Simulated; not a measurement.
# YNi2, PBE: a self-consistent calculation at fixed positions

Program: an electronic-structure code (development build), plane waves with its own PAW datasets. The cell is a known structure type with other elements put in, then strained and with its atoms displaced. It was generated, and needn't be a real material.

## Input

Lengths are in Å, energies in eV and positions fractional. Keys for the starting density, mixing and convergence are left out.

```yaml
crystal:
  lattice:
    - [1.906617, 3.320233, 0.017871]
    - [-1.897419, 3.314923, -0.008742]
    - [0.025794, 0.005108, 3.70602]
  atoms:
    - { symbol: "Y", position: [0.991568, 0.00586, 0.017099] }
    - { symbol: Ni, position: [0.31943, 0.330844, 0.507626] }
    - { symbol: Ni, position: [0.681515, 0.65675, 0.50408] }
kpoints:
  mp_grid: { grid: [5, 6, 5], shift: [0.5, 0.5, 0.0] }
magnetization:
  spin_polarized: false
scf:
  occupations: { method: gaussian, width: 0.0147 }
  lower_state_search: "off"
hamiltonian:
  pseudopotentials: { kind: paw }
  xc: pbe
basis:
  ecutwfc: 420
```

## Result

- Free energy: -15528.9734 eV per cell, -5176.3245 eV per atom (its zero depends on the PAW datasets)
- Energy extrapolated to zero smearing: -15528.9731 eV per cell
- Valence electrons: 47
- k-points at the start of the run: 75
- Spin: not polarised

Electrons near each atom are the smooth valence density's integral over a sphere (radii in Å: Y 1.40, Ni 1.38). The spheres may overlap, only waves up to 11 Å⁻¹ are summed, and the values aren't ionic charges.

| Atom | Electrons |
|---|---|
| Y 1 | 8.99 |
| Ni 2 | 18.13 |
| Ni 3 | 18.13 |

Long-wave Fourier components of the smooth valence density, as its integral over the cell times exp(-iG·r), in electrons:

| h k l | d, Å | Re | Im |
|---|---|---|---|
| 0 0 1 | 3.706 | -23.3 | 0.39 |
| 1 1 0 | 3.318 | -10.0 | -0.48 |
| 1 0 0 | 3.304 | -6.09 | 0.35 |
| 0 1 0 | 3.296 | -8.95 | -0.80 |
| 1 0 1 | 2.483 | 14.6 | -0.64 |
| 0 1 -1 | 2.476 | 16.5 | 1.23 |
| 1 1 1 | 2.475 | 17.4 | -0.38 |
| 1 1 -1 | 2.468 | 17.8 | 1.50 |
| 0 1 1 | 2.450 | 16.8 | -0.54 |
| 1 0 -1 | 2.450 | 13.9 | 0.97 |
| 2 1 0 | 1.914 | 22.5 | 0.83 |
| 1 2 0 | 1.910 | 22.6 | 1.46 |
| 1 -1 0 | 1.902 | 22.4 | -0.61 |
| 0 0 2 | 1.853 | 21.7 | -1.93 |

This state isn't known to be the ground state.
